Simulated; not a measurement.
# Pb2Rh2, RPBE: a self-consistent calculation at fixed positions

Program: an electronic-structure code (development build), plane waves with its own PAW datasets. The cell is a known structure type with other elements put in, at an estimated volume. It was generated, and needn't be a real material.

## Input

Lengths are in Å, energies in eV and positions fractional. Keys for the starting density, mixing and convergence are left out.

```yaml
crystal:
  lattice:
    - [4.17720991, 0.0, 0.0]
    - [0.0, 4.17720991, 0.0]
    - [0.0, 0.0, 5.27826893]
  atoms:
    - { symbol: Pb, position: [0.0, 0.5, 0.2351] }
    - { symbol: Pb, position: [0.5, 0.0, 0.7649] }
    - { symbol: Rh, position: [0.0, 0.0, 0.0] }
    - { symbol: Rh, position: [0.5, 0.5, 0.0] }
kpoints:
  mp_grid: { grid: [4, 4, 4], shift: [0.5, 0.5, 0.5] }
magnetization:
  spin_polarized: false
scf:
  occupations: { method: cold, width: 0.2047 }
  lower_state_search: "off"
hamiltonian:
  pseudopotentials: { kind: paw }
  xc: rpbe
basis:
  ecutwfc: 420
```

## Result

- Free energy: -36659.9792 eV per cell, -9164.9948 eV per atom (its zero depends on the PAW datasets)
- Energy extrapolated to zero smearing: -36659.9746 eV per cell
- Valence electrons: 62
- k-points at the start of the run: 6
- Spin: not polarised

Electrons near each atom are the smooth valence density's integral over a sphere (radii in Å: Pb 1.40, Rh 1.40). The spheres may overlap, only waves up to 11 Å⁻¹ are summed, and the values aren't ionic charges.

| Atom | Electrons |
|---|---|
| Pb 1 | 12.56 |
| Pb 2 | 12.56 |
| Rh 3 | 16.79 |
| Rh 4 | 16.79 |

Long-wave Fourier components of the smooth valence density, as its integral over the cell times exp(-iG·r), in electrons:

| h k l | d, Å | Re | Im |
|---|---|---|---|
| 0 0 1 | 5.278 | 31.2 | 0.00 |
| 0 1 1 | 3.276 | 0.00 | 16.2 |
| 0 1 -1 | 3.276 | 0.00 | -16.2 |
| 1 0 1 | 3.276 | 0.00 | -16.2 |
| 1 0 -1 | 3.276 | 0.00 | 16.2 |
| 1 1 0 | 2.954 | 6.58 | 0.00 |
| 1 -1 0 | 2.954 | 6.58 | 0.00 |
| 0 0 2 | 2.639 | 6.21 | 0.00 |
| 1 1 1 | 2.578 | 17.4 | 0.00 |
| 1 1 -1 | 2.578 | 17.4 | 0.00 |
| 1 -1 1 | 2.578 | 17.4 | 0.00 |
| 1 -1 -1 | 2.578 | 17.4 | 0.00 |
| 0 1 2 | 2.231 | 0.00 | 1.96 |
| 0 1 -2 | 2.231 | 0.00 | -1.96 |

This state isn't known to be the ground state.
